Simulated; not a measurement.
# SnGe3Ca2Be4, r2SCAN: a self-consistent calculation at fixed positions

Program: an electronic-structure code (development build), plane waves with its own PAW datasets. The cell is a crystal's, with a point defect. It was generated, and needn't be a real material.

## Input

Lengths are in Å, energies in eV and positions fractional. Keys for the starting density, mixing and convergence are left out.

```yaml
crystal:
  lattice:
    - [4.156232, -0.021682, -0.000924]
    - [-0.021682, 4.091162, -0.050733]
    - [-0.002279, -0.125192, 10.471311]
  atoms:
    - { symbol: Sn, position: [0.216491, 0.242316, 0.366069] }
    - { symbol: Ge, position: [0.776372, 0.71754, 0.634885] }
    - { symbol: Ca, position: [0.266581, 0.26149, 0.76421] }
    - { symbol: Ca, position: [0.818928, 0.692716, 0.269123] }
    - { symbol: Be, position: [0.288491, 0.230263, 0.124136] }
    - { symbol: Be, position: [0.790932, 0.680057, 0.877937] }
    - { symbol: Ge, position: [0.771627, 0.235, 0.027476] }
    - { symbol: Ge, position: [0.298881, 0.765302, 0.011802] }
    - { symbol: Be, position: [0.747817, 0.228907, 0.494271] }
    - { symbol: Be, position: [0.229683, 0.759277, 0.508063] }
kpoints:
  mp_grid: { grid: [4, 5, 2], shift: [0.0, 0.0, 0.0] }
magnetization:
  spin_polarized: false
scf:
  occupations: { method: gaussian, width: 0.2792 }
  lower_state_search: "off"
hamiltonian:
  pseudopotentials: { kind: paw }
  xc: r2scan
basis:
  ecutwfc: 500
```

## Result

- Free energy: -22965.0182 eV per cell, -2296.5018 eV per atom (its zero depends on the PAW datasets)
- Energy extrapolated to zero smearing: -22964.9913 eV per cell
- Valence electrons: 84
- k-points at the start of the run: 22
- Spin: not polarised

Electrons near each atom are the smooth valence density's integral over a sphere (radii in Å: Sn 1.40, Ge 1.40, Ca 1.40, Be 1.31). The spheres may overlap, only waves up to 11 Å⁻¹ are summed, and the values aren't ionic charges.

| Atom | Electrons |
|---|---|
| Sn 1 | 12.64 |
| Ge 2 | 13.03 |
| Ca 3 | 8.38 |
| Ca 4 | 8.53 |
| Be 5 | 2.08 |
| Be 6 | 1.73 |
| Ge 7 | 13.04 |
| Ge 8 | 13.04 |
| Be 9 | 1.76 |
| Be 10 | 1.75 |

Long-wave Fourier components of the smooth valence density, as its integral over the cell times exp(-iG·r), in electrons:

| h k l | d, Å | Re | Im |
|---|---|---|---|
| 0 0 1 | 10.469 | 7.61 | -3.07 |
| 0 0 2 | 5.234 | 7.96 | -3.40 |
| 1 0 0 | 4.156 | 4.55 | 0.89 |
| 0 1 0 | 4.090 | -2.79 | 0.29 |
| 1 0 -1 | 3.864 | -2.06 | 1.53 |
| 1 0 1 | 3.862 | -7.84 | -5.22 |
| 0 1 -1 | 3.841 | 8.14 | -1.10 |
| 0 1 1 | 3.779 | -1.95 | -2.67 |
| 0 0 3 | 3.490 | 33.6 | -7.03 |
| 0 1 -2 | 3.262 | -10.6 | -0.37 |
| 1 0 -2 | 3.256 | -22.7 | -0.82 |
| 1 0 2 | 3.254 | 14.9 | 1.19 |
| 0 1 2 | 3.186 | 19.6 | 1.67 |
| 1 -1 0 | 2.931 | 7.19 | -2.64 |

This state isn't known to be the ground state.
